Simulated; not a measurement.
# CuCrS2, HSE06: a self-consistent calculation at fixed positions

Program: an electronic-structure code (development build), plane waves with its own PAW datasets. The cell is strained, with displaced atoms. It was generated, and needn't be a real material.

## Input

Lengths are in Å, energies in eV and positions fractional. Keys for the starting density, mixing and convergence are left out.

```yaml
crystal:
  lattice:
    - [1.803968, 3.08431, 0.03494]
    - [-1.732106, 3.04282, 0.037417]
    - [-0.02838, -1.967731, 6.234006]
  atoms:
    - { symbol: Cu, position: [0.179582, 0.110209, 0.453397], spin: 1.0 }
    - { symbol: Cr, position: [0.033484, 0.933567, 0.962996], spin: -3.0 }
    - { symbol: S, position: [0.228289, 0.318947, 0.772668] }
    - { symbol: S, position: [0.688353, 0.757879, 0.195977] }
kpoints:
  mp_grid: { grid: [6, 6, 3], shift: [0, 0, 0] }
magnetization:
  spin_polarized: true
scf:
  occupations: { method: fermi_dirac, width: 0.0268 }
hamiltonian:
  pseudopotentials: { kind: paw }
  xc: hse06
basis:
  ecutwfc: 420
```

## Result

- Free energy: -11808.0226 eV per cell, -2952.0056 eV per atom (its zero depends on the PAW datasets)
- Energy extrapolated to zero smearing: -11808.0226 eV per cell
- Valence electrons: 45
- k-points at the start of the run: 56
- Spin: collinear
- Total spin moment of the cell: about -3.0 μB

Electrons near each atom are the smooth valence density's integral over a sphere (radii in Å: Cu 1.40, Cr 1.40, S 1.32). The spheres may overlap, only waves up to 11 Å⁻¹ are summed, and the values aren't ionic charges. The spin moments are the program's own, from other spheres that don't overlap.

| Atom | Electrons | Spin moment, μB |
|---|---|---|
| Cu 1 | 18.65 | 0.01 |
| Cr 2 | 13.50 | -2.57 |
| S 3 | 5.82 | 0.06 |
| S 4 | 5.44 | 0.05 |

Long-wave Fourier components of the smooth valence density, as the integral over the cell of the density times exp(-iG·r), in electrons:

| h k l | d, Å | Re | Im |
|---|---|---|---|
| 0 0 1 | 6.257 | -2.43 | -1.99 |
| 0 0 2 | 3.128 | 16.0 | 11.5 |
| 1 0 0 | 3.057 | 14.8 | -15.5 |
| 1 1 -1 | 3.011 | 17.3 | 12.3 |
| 0 1 0 | 2.999 | 18.7 | -5.34 |
| 1 1 0 | 2.932 | 0.55 | -12.2 |
| 1 0 -1 | 2.929 | 1.12 | 9.46 |
| 0 1 -1 | 2.873 | -3.63 | 15.3 |
| 1 0 1 | 2.595 | 2.71 | 11.6 |
| 0 1 1 | 2.562 | -2.46 | 9.86 |
| 1 1 -2 | 2.537 | 1.63 | -11.8 |
| 1 1 1 | 2.401 | 4.91 | 16.2 |
| 1 0 -2 | 2.375 | 3.13 | -17.8 |
| 0 1 -2 | 2.343 | 10.7 | -12.2 |

This state isn't known to be the ground state. A hybrid can settle in a wrong state on a partly filled d or f shell, so these values are doubtful.
